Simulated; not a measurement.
# C3NH9, a composed functional: a self-consistent calculation at fixed positions

Program: an electronic-structure code (development build), plane waves with its own PAW datasets. The system is an isolated atom, molecule or cluster in a periodic box.

## Input

Lengths are in Å, energies in eV and positions fractional. Keys for the starting density, mixing and convergence are left out.

```yaml
crystal:
  lattice:
    - [14.125018, 0.0, 0.0]
    - [0.0, 12.178272, 0.0]
    - [0.0, 0.0, 12.536251]
  atoms:
    - { symbol: C, position: [0.556575377, 0.464911701, 0.543017595] }
    - { symbol: C, position: [0.59011251, 0.459918648, 0.434692274] }
    - { symbol: C, position: [0.444340116, 0.482469122, 0.526305125] }
    - { symbol: "N", position: [0.41760154, 0.601076662, 0.493145446] }
    - { symbol: H, position: [0.566260069, 0.406065787, 0.577909749] }
    - { symbol: H, position: [0.576410299, 0.541499682, 0.575583182] }
    - { symbol: H, position: [0.54759519, 0.398923338, 0.387531854] }
    - { symbol: H, position: [0.656057307, 0.43223546, 0.436426752] }
    - { symbol: H, position: [0.585164052, 0.541025485, 0.395113335] }
    - { symbol: H, position: [0.420456521, 0.417912304, 0.493837969] }
    - { symbol: H, position: [0.411644595, 0.464728541, 0.612468146] }
    - { symbol: H, position: [0.444863208, 0.596798009, 0.415926602] }
    - { symbol: H, position: [0.343942693, 0.578446911, 0.480357126] }
kpoints:
  mp_grid: { grid: [1, 1, 1], shift: [0.0, 0.0, 0.0] }
magnetization:
  spin_polarized: false
scf:
  occupations: { method: cold, width: 0.0169 }
  lower_state_search: "off"
hamiltonian:
  pseudopotentials: { kind: paw }
  xc: { exchange: r2scan, correlation: pbe }
basis:
  ecutwfc: 500
```

## Result

- Free energy: -1283.2791 eV per cell, -98.7138 eV per atom (its zero depends on the PAW datasets)
- Energy extrapolated to zero smearing: -1283.2791 eV per cell
- Valence electrons: 26
- k-points at the start of the run: 1
- Spin: not polarised

Electrons near each atom are the smooth valence density's integral over a sphere (radii in Å: C 1.06, N 1.02, H 0.66). The spheres may overlap, only waves up to 11 Å⁻¹ are summed, and the values aren't ionic charges.

| Atom | Electrons |
|---|---|
| C 1 | 5.04 |
| C 2 | 4.86 |
| C 3 | 4.59 |
| N 4 | 5.28 |
| H 5 | 1.27 |
| H 6 | 0.93 |
| H 7 | 0.86 |
| H 8 | 1.03 |
| H 9 | 0.87 |
| H 10 | 1.10 |
| H 11 | 0.79 |
| H 12 | 0.94 |
| H 13 | 0.86 |

Long-wave Fourier components of the smooth valence density, as its integral over the cell times exp(-iG·r), in electrons:

| h k l | d, Å | Re | Im |
|---|---|---|---|
| 1 0 0 | 14.125 | -22.2 | 0.01 |
| 0 0 1 | 12.536 | -23.7 | -0.71 |
| 0 1 0 | 12.178 | -23.1 | 0.07 |
| 1 0 1 | 9.376 | 21.3 | 0.72 |
| 1 0 -1 | 9.376 | 19.1 | -0.01 |
| 1 1 0 | 9.223 | 22.5 | -0.39 |
| 1 -1 0 | 9.223 | 16.9 | -0.46 |
| 0 1 1 | 8.735 | 21.2 | 0.17 |
| 0 1 -1 | 8.735 | 20.8 | -0.81 |
| 1 1 1 | 7.429 | -21.8 | -0.42 |
| 1 1 -1 | 7.429 | -19.3 | 0.94 |
| 1 -1 1 | 7.429 | -16.2 | 0.20 |
| 1 -1 -1 | 7.429 | -14.5 | -0.40 |
| 2 0 0 | 7.062 | 12.8 | 0.12 |

This state isn't known to be the ground state.
